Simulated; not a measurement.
# Pd3Tl3Ce3, r2SCAN: a self-consistent calculation at fixed positions

Program: an electronic-structure code (development build), plane waves with its own PAW datasets. The cell matches entry 1524360 of the Crystallography Open Database, at 0.997 times its volume per atom.

## Input

Lengths are in Å, energies in eV and positions fractional. Keys for the starting density, mixing and convergence are left out.

```yaml
crystal:
  lattice:
    - [7.83322993, 0.0, 0.0]
    - [-3.91661497, 6.78377695, 0.0]
    - [0.0, 0.0, 3.95957783]
  atoms:
    - { symbol: Pd, position: [0.0, 0.0, 0.5] }
    - { symbol: Tl, position: [0.245, 0.0, 0.0] }
    - { symbol: Tl, position: [0.755, 0.755, 0.0] }
    - { symbol: Tl, position: [0.0, 0.245, 0.0] }
    - { symbol: Pd, position: [0.3333, 0.6667, 0.0] }
    - { symbol: Pd, position: [0.6667, 0.3333, 0.0] }
    - { symbol: Ce, position: [0.585, 0.0, 0.5] }
    - { symbol: Ce, position: [0.415, 0.415, 0.5] }
    - { symbol: Ce, position: [0.0, 0.585, 0.5] }
kpoints:
  mp_grid: { grid: [3, 3, 5], shift: [0.0, 0.0, 0.0] }
magnetization:
  spin_polarized: false
scf:
  occupations: { method: fermi_dirac }
  lower_state_search: standard
hamiltonian:
  pseudopotentials: { kind: paw }
  xc: r2scan
basis:
  ecutwfc: 500
```

## Result

- Free energy: -75107.7105 eV per cell, -8345.3012 eV per atom (its zero depends on the PAW datasets)
- Energy extrapolated to zero smearing: -75107.4235 eV per cell
- Valence electrons: 129
- k-points at the start of the run: 12
- Spin: not polarised

Electrons near each atom are the smooth valence density's integral over a sphere (radii in Å: Pd 1.40, Tl 1.40, Ce 1.40). The spheres may overlap, only waves up to 11 Å⁻¹ are summed, and the values aren't ionic charges.

| Atom | Electrons |
|---|---|
| Pd 1 | 17.45 |
| Tl 2 | 11.47 |
| Tl 3 | 11.47 |
| Tl 4 | 11.47 |
| Pd 5 | 17.34 |
| Pd 6 | 17.34 |
| Ce 7 | 9.27 |
| Ce 8 | 9.27 |
| Ce 9 | 9.27 |

Long-wave Fourier components of the smooth valence density, as its integral over the cell times exp(-iG·r), in electrons:

| h k l | d, Å | Re | Im |
|---|---|---|---|
| 0 1 0 | 6.784 | 5.05 | 0.00 |
| 1 0 0 | 6.784 | 5.05 | 0.00 |
| 1 -1 0 | 6.784 | 5.04 | 0.00 |
| 0 0 1 | 3.960 | 20.7 | 0.00 |
| 1 1 0 | 3.917 | 25.3 | -4.72 |
| 1 -2 0 | 3.917 | 25.3 | -4.72 |
| 2 -1 0 | 3.917 | 25.3 | 4.72 |
| 0 1 1 | 3.420 | -13.4 | 0.00 |
| 0 1 -1 | 3.420 | -13.4 | 0.00 |
| 1 0 1 | 3.420 | -13.4 | 0.00 |
| 1 0 -1 | 3.420 | -13.4 | 0.00 |
| 1 -1 1 | 3.420 | -13.4 | 0.00 |
| 1 -1 -1 | 3.420 | -13.4 | 0.00 |
| 0 2 0 | 3.392 | 2.85 | 0.00 |

This state isn't known to be the ground state.
